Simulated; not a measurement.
# Th2Si2O8, a composed functional: a self-consistent calculation at fixed positions

Program: an electronic-structure code (development build), plane waves with its own PAW datasets. The cell matches entry 9000081 of the Crystallography Open Database, at 0.977 times its volume per atom.

## Input

Lengths are in Å, energies in eV and positions fractional. Keys for the starting density, mixing and convergence are left out.

```yaml
crystal:
  lattice:
    - [-3.54330461, 3.54330461, 3.13896504]
    - [3.54330461, -3.54330461, 3.13896504]
    - [3.54330461, 3.54330461, -3.13896504]
  atoms:
    - { symbol: Th, position: [0.0, 0.0, 0.0] }
    - { symbol: Th, position: [0.75, 0.25, 0.5] }
    - { symbol: Si, position: [0.5, 0.5, 0.0] }
    - { symbol: Si, position: [0.25, 0.75, 0.5] }
    - { symbol: O, position: [0.513, 0.347, 0.166] }
    - { symbol: O, position: [0.097, 0.431, 0.334] }
    - { symbol: O, position: [0.181, 0.347, 0.834] }
    - { symbol: O, position: [0.097, 0.763, 0.666] }
    - { symbol: O, position: [0.237, 0.903, 0.334] }
    - { symbol: O, position: [0.653, 0.487, 0.834] }
    - { symbol: O, position: [0.569, 0.903, 0.666] }
    - { symbol: O, position: [0.653, 0.819, 0.166] }
kpoints:
  mp_grid: { grid: [4, 4, 4], shift: [0.0, 0.0, 0.0] }
magnetization:
  spin_polarized: false
scf:
  occupations: { method: fermi_dirac }
  lower_state_search: "off"
hamiltonian:
  pseudopotentials: { kind: paw }
  xc: { exchange: r2scan, correlation: pbesol }
basis:
  ecutwfc: 500
```

## Result

- Free energy: -32383.6803 eV per cell, -2698.6400 eV per atom (its zero depends on the PAW datasets)
- Energy extrapolated to zero smearing: -32383.6803 eV per cell
- Valence electrons: 80
- k-points at the start of the run: 13
- Spin: not polarised

Electrons near each atom are the smooth valence density's integral over a sphere (radii in Å: Th 1.40, Si 1.40, O 0.95). The spheres may overlap, only waves up to 11 Å⁻¹ are summed, and the values aren't ionic charges.

| Atom | Electrons |
|---|---|
| Th 1 | 8.42 |
| Th 2 | 8.42 |
| Si 3 | 9.54 |
| Si 4 | 9.54 |
| O 5 | 6.00 |
| O 6 | 6.00 |
| O 7 | 6.00 |
| O 8 | 6.00 |
| O 9 | 6.00 |
| O 10 | 6.00 |
| O 11 | 6.00 |
| O 12 | 6.00 |

Long-wave Fourier components of the smooth valence density, as its integral over the cell times exp(-iG·r), in electrons:

| h k l | d, Å | Re | Im |
|---|---|---|---|
| 0 1 0 | 4.699 | -0.09 | 0.09 |
| 0 1 -1 | 4.699 | -0.09 | -0.09 |
| 1 0 0 | 4.699 | -0.09 | -0.09 |
| 1 0 -1 | 4.699 | -0.09 | 0.09 |
| 1 -1 1 | 3.543 | 23.0 | 0.00 |
| 1 -1 -1 | 3.543 | 23.0 | 0.00 |
| 0 1 1 | 2.829 | -4.65 | -4.65 |
| 0 1 -2 | 2.829 | -4.65 | 4.65 |
| 1 0 1 | 2.829 | -4.65 | 4.65 |
| 1 0 -2 | 2.829 | -4.65 | -4.65 |
| 1 -2 0 | 2.829 | -4.65 | 4.65 |
| 1 -2 1 | 2.829 | -4.65 | -4.65 |
| 2 -1 0 | 2.829 | -4.65 | 4.65 |
| 2 -1 -1 | 2.829 | -4.65 | -4.65 |

This state isn't known to be the ground state.
